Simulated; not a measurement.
# Bi2Sr3Pb2Si2Pd2, r2SCAN: a self-consistent calculation at fixed positions

Program: an electronic-structure code (development build), plane waves with its own PAW datasets. The cell is a stack of two films. It was generated, and needn't be a real material.

## Input

Lengths are in Å, energies in eV and positions fractional. Keys for the starting density, mixing and convergence are left out.

```yaml
crystal:
  lattice:
    - [5.587232, 0.005568, 0.002247]
    - [-2.124326, 4.297872, 0.011182]
    - [0.005026, 0.034871, 12.459321]
  atoms:
    - { symbol: Bi, position: [0.598123, 0.340582, 0.542963], spin: 0.0 }
    - { symbol: Bi, position: [0.994144, 0.052595, 0.235566], spin: 0.0 }
    - { symbol: Sr, position: [0.3465, 0.691325, 0.38283], spin: 0.0 }
    - { symbol: Sr, position: [0.293777, 0.647454, 0.072323], spin: 0.0 }
    - { symbol: Pb, position: [0.587599, 0.373116, 0.225969], spin: 0.0 }
    - { symbol: Pb, position: [0.92569, 0.967644, 0.554812], spin: 0.0 }
    - { symbol: Si, position: [0.303928, 0.115703, 0.947969], spin: 0.0 }
    - { symbol: Si, position: [0.527514, 0.669387, 0.679581], spin: 0.0 }
    - { symbol: Sr, position: [0.805974, 0.431467, 0.81208], spin: 0.0 }
    - { symbol: Pd, position: [0.500959, 0.696178, 0.88305], spin: 1.0 }
    - { symbol: Pd, position: [0.329435, 0.149317, 0.725396], spin: 1.0 }
kpoints:
  mp_grid: { grid: [4, 4, 2], shift: [0.0, 0.0, 0.0] }
magnetization:
  spin_polarized: true
scf:
  occupations: { method: methfessel_paxton, width: 0.0911 }
hamiltonian:
  pseudopotentials: { kind: paw }
  xc: r2scan
basis:
  ecutwfc: 500
```

## Result

- Free energy: -74578.3199 eV per cell, -6779.8473 eV per atom (its zero depends on the PAW datasets)
- Energy extrapolated to zero smearing: -74578.3206 eV per cell
- Valence electrons: 132
- k-points at the start of the run: 20
- Spin: collinear, with every site's spin moment under 0.01 μB

Electrons near each atom are the smooth valence density's integral over a sphere (radii in Å: Bi 1.40, Sr 1.40, Pb 1.40, Si 1.40, Pd 1.40). The spheres may overlap, only waves up to 11 Å⁻¹ are summed, and the values aren't ionic charges.

| Atom | Electrons |
|---|---|
| Bi 1 | 13.15 |
| Bi 2 | 12.96 |
| Sr 3 | 8.05 |
| Sr 4 | 8.23 |
| Pb 5 | 12.14 |
| Pb 6 | 12.22 |
| Si 7 | 3.16 |
| Si 8 | 3.62 |
| Sr 9 | 8.20 |
| Pd 10 | 17.41 |
| Pd 11 | 17.49 |

Long-wave Fourier components of the smooth valence density, as its integral over the cell times exp(-iG·r), in electrons:

| h k l | d, Å | Re | Im |
|---|---|---|---|
| 0 0 1 | 12.459 | -5.76 | 12.7 |
| 0 0 2 | 6.230 | -17.0 | -1.91 |
| 1 0 0 | 5.011 | -27.0 | -3.59 |
| 1 0 1 | 4.654 | -4.85 | -24.9 |
| 1 0 -1 | 4.644 | -11.3 | 6.08 |
| 1 -1 0 | 4.349 | 22.9 | -8.07 |
| 0 1 0 | 4.300 | -0.46 | -6.89 |
| 0 0 3 | 4.153 | -18.9 | 21.2 |
| 1 -1 -1 | 4.110 | -15.7 | 13.2 |
| 1 -1 1 | 4.103 | 1.99 | 16.5 |
| 0 1 1 | 4.072 | -9.48 | 15.3 |
| 0 1 -1 | 4.058 | -11.4 | 12.8 |
| 1 0 2 | 3.911 | 1.12 | -6.97 |
| 1 0 -2 | 3.899 | -1.08 | 17.0 |

This state isn't known to be the ground state.
